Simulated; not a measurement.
# NaScSe2, PBEsol with spin-orbit coupling: a self-consistent calculation at fixed positions

Program: an electronic-structure code (development build), plane waves with its own PAW datasets. The cell is strained, with displaced atoms. It was generated, and needn't be a real material.

## Input

Lengths are in Å, energies in eV and positions fractional. Keys for the starting density, mixing and convergence are left out.

```yaml
crystal:
  lattice:
    - [2.066258, 3.594721, 0.070725]
    - [-1.844335, 3.466594, 0.11634]
    - [-0.154316, -2.163546, 6.963076]
  atoms:
    - { symbol: Na, position: [0.009766, 0.992179, 0.996177] }
    - { symbol: Sc, position: [0.493757, 0.487412, 0.487194] }
    - { symbol: Se, position: [0.231152, 0.260564, 0.730411] }
    - { symbol: Se, position: [0.763611, 0.736044, 0.28975] }
kpoints:
  mp_grid: { grid: [5, 5, 3], shift: [0.0, 0.5, 0.5] }
magnetization:
  noncollinear: true
  spin_orbit: true
scf:
  occupations: { method: fermi_dirac }
hamiltonian:
  pseudopotentials: { kind: paw_fr }
  xc: pbesol
basis:
  ecutwfc: 420
```

## Result

- Free energy: -14442.1029 eV per cell, -3610.5257 eV per atom (its zero depends on the PAW datasets)
- Energy extrapolated to zero smearing: -14442.1028 eV per cell
- Valence electrons: 52
- k-points at the start of the run: 38
- Spin: spinor wavefunctions, with every site's spin moment under 0.01 μB

Electrons near each atom are the smooth valence density's integral over a sphere (radii in Å: Na 1.40, Sc 1.40, Se 1.40). The spheres may overlap, only waves up to 11 Å⁻¹ are summed, and the values aren't ionic charges.

| Atom | Electrons |
|---|---|
| Na 1 | 8.25 |
| Sc 2 | 9.41 |
| Se 3 | 15.03 |
| Se 4 | 15.12 |

Long-wave Fourier components of the smooth valence density, as its integral over the cell times exp(-iG·r), in electrons:

| h k l | d, Å | Re | Im |
|---|---|---|---|
| 0 0 1 | 7.016 | -6.78 | -0.17 |
| 0 0 2 | 3.508 | -8.21 | 4.30 |
| 1 0 0 | 3.467 | 2.46 | -0.65 |
| 1 1 -1 | 3.442 | 3.88 | -0.19 |
| 1 1 0 | 3.396 | -9.82 | 0.09 |
| 1 0 -1 | 3.328 | -9.51 | -2.73 |
| 0 1 0 | 3.308 | -1.61 | -0.20 |
| 0 1 -1 | 3.127 | -8.34 | -1.44 |
| 1 0 1 | 2.927 | 33.2 | -0.48 |
| 0 1 1 | 2.873 | 33.5 | 0.32 |
| 1 1 -2 | 2.855 | 32.0 | 2.40 |
| 1 1 1 | 2.777 | 5.06 | -1.22 |
| 1 0 -2 | 2.692 | 6.05 | 0.76 |
| 0 1 -2 | 2.550 | 9.15 | 1.59 |

This state isn't known to be the ground state.
